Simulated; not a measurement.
# Li2AgAl, r2SCAN: a self-consistent calculation at fixed positions

Program: an electronic-structure code (development build), plane waves with its own PAW datasets. The cell is a crystal's, with a point defect. It was generated, and needn't be a real material.

## Input

Lengths are in Å, energies in eV and positions fractional. Keys for the starting density, mixing and convergence are left out.

```yaml
crystal:
  lattice:
    - [-0.040636, 3.20449, 3.196141]
    - [3.299668, -0.031627, 3.187131]
    - [3.311163, 3.206975, -0.043121]
  atoms:
    - { symbol: Li, position: [0.489098, 0.510464, 0.48819] }
    - { symbol: Ag, position: [0.748812, 0.760867, 0.745759] }
    - { symbol: Li, position: [0.988998, 0.009622, 0.998323] }
    - { symbol: Al, position: [0.263041, 0.256213, 0.254775] }
kpoints:
  mp_grid: { grid: [5, 5, 5], shift: [0.0, 0.0, 0.0] }
magnetization:
  spin_polarized: false
scf:
  occupations: { method: gaussian, width: 0.0472 }
  lower_state_search: "off"
hamiltonian:
  pseudopotentials: { kind: paw }
  xc: r2scan
basis:
  ecutwfc: 500
```

## Result

- Free energy: -8554.9181 eV per cell, -2138.7295 eV per atom (its zero depends on the PAW datasets)
- Energy extrapolated to zero smearing: -8554.9175 eV per cell
- Valence electrons: 28
- k-points at the start of the run: 63
- Spin: not polarised

Electrons near each atom are the smooth valence density's integral over a sphere (radii in Å: Li 1.40, Ag 1.40, Al 1.40). The spheres may overlap, only waves up to 11 Å⁻¹ are summed, and the values aren't ionic charges.

| Atom | Electrons |
|---|---|
| Li 1 | 2.77 |
| Ag 2 | 18.00 |
| Li 3 | 2.77 |
| Al 4 | 1.77 |

Long-wave Fourier components of the smooth valence density, as the integral over the cell of the density times exp(-iG·r), in electrons:

| h k l | d, Å | Re | Im |
|---|---|---|---|
| 0 0 1 | 3.778 | -0.41 | 13.4 |
| 1 0 0 | 3.772 | -0.19 | 13.5 |
| 0 1 0 | 3.760 | 0.95 | 13.5 |
| 1 1 1 | 3.711 | -0.34 | -13.6 |
| 0 1 1 | 3.325 | -10.3 | 0.53 |
| 1 0 1 | 3.221 | -10.0 | 0.06 |
| 1 1 0 | 3.213 | -9.94 | 0.91 |
| 1 0 -1 | 2.329 | 13.2 | -0.11 |
| 1 -1 0 | 2.324 | 13.1 | 1.17 |
| 1 1 2 | 2.303 | 13.0 | 0.21 |
| 1 2 1 | 2.292 | 13.0 | -1.05 |
| 0 1 -1 | 2.287 | 12.9 | -1.26 |
| 2 1 1 | 2.263 | 12.8 | 0.11 |
| 1 -1 -1 | 2.005 | 0.41 | -8.40 |

This state isn't known to be the ground state.
